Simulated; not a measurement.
# Ti2Te2, r2SCAN +U: a self-consistent calculation at fixed positions

Program: an electronic-structure code (development build), plane waves with its own PAW datasets. The cell matches entry 9008920 of the Crystallography Open Database, at 0.978 times its volume per atom.

## Input

Lengths are in Å, energies in eV and positions fractional. Keys for the starting density, mixing and convergence are left out.

```yaml
crystal:
  lattice:
    - [3.80611997, 0.0, 0.0]
    - [-1.90305999, 3.2961952, 0.0]
    - [0.0, 0.0, 6.34353329]
  atoms:
    - { symbol: Ti, position: [0.0, 0.0, 0.0] }
    - { symbol: Ti, position: [0.0, 0.0, 0.5] }
    - { symbol: Te, position: [0.33333, 0.66667, 0.25] }
    - { symbol: Te, position: [0.66666, 0.33333, 0.75] }
kpoints:
  mp_grid: { grid: [6, 6, 3], shift: [0.0, 0.0, 0.0] }
magnetization:
  spin_polarized: false
scf:
  occupations: { method: fermi_dirac }
  lower_state_search: "off"
hamiltonian:
  pseudopotentials: { kind: paw }
  xc: r2scan
  hubbard: { projectors: atomic, sites: [{ species: Ti, l: d, u_eff: 2.33 }] }
basis:
  ecutwfc: 500
```

## Result

- Free energy: -18995.1460 eV per cell, -4748.7865 eV per atom (its zero depends on the PAW datasets)
- Energy extrapolated to zero smearing: -18995.0892 eV per cell
- Valence electrons: 56
- k-points at the start of the run: 14
- Spin: not polarised

Electrons near each atom are the smooth valence density's integral over a sphere (radii in Å: Ti 1.40, Te 1.40). The spheres may overlap, only waves up to 11 Å⁻¹ are summed, and the values aren't ionic charges.

| Atom | Electrons |
|---|---|
| Ti 1 | 11.05 |
| Ti 2 | 11.05 |
| Te 3 | 14.47 |
| Te 4 | 14.47 |

Eigenvalues of the Hubbard occupation matrices (for one spin):

- Ti 1 3d: 0.38 0.38 0.45 0.46 0.46
- Ti 2 3d: 0.38 0.38 0.45 0.46 0.46

Long-wave Fourier components of the smooth valence density, as its integral over the cell times exp(-iG·r), in electrons:

| h k l | d, Å | Re | Im |
|---|---|---|---|
| 1 -1 0 | 3.296 | 5.56 | 0.00 |
| 0 1 0 | 3.296 | 5.56 | 0.00 |
| 1 0 0 | 3.296 | 5.56 | 0.00 |
| 0 0 2 | 3.172 | -4.61 | 0.00 |
| 1 -1 1 | 2.925 | 15.9 | 0.00 |
| 1 -1 -1 | 2.925 | -15.9 | 0.00 |
| 0 1 1 | 2.925 | 15.9 | 0.00 |
| 0 1 -1 | 2.925 | -15.9 | 0.00 |
| 1 0 1 | 2.925 | -15.9 | 0.00 |
| 1 0 -1 | 2.925 | 15.9 | 0.00 |
| 1 -1 2 | 2.285 | 18.3 | 0.00 |
| 1 -1 -2 | 2.285 | 18.3 | 0.00 |
| 0 1 2 | 2.285 | 18.3 | 0.00 |
| 0 1 -2 | 2.285 | 18.3 | 0.00 |

This state isn't known to be the ground state.
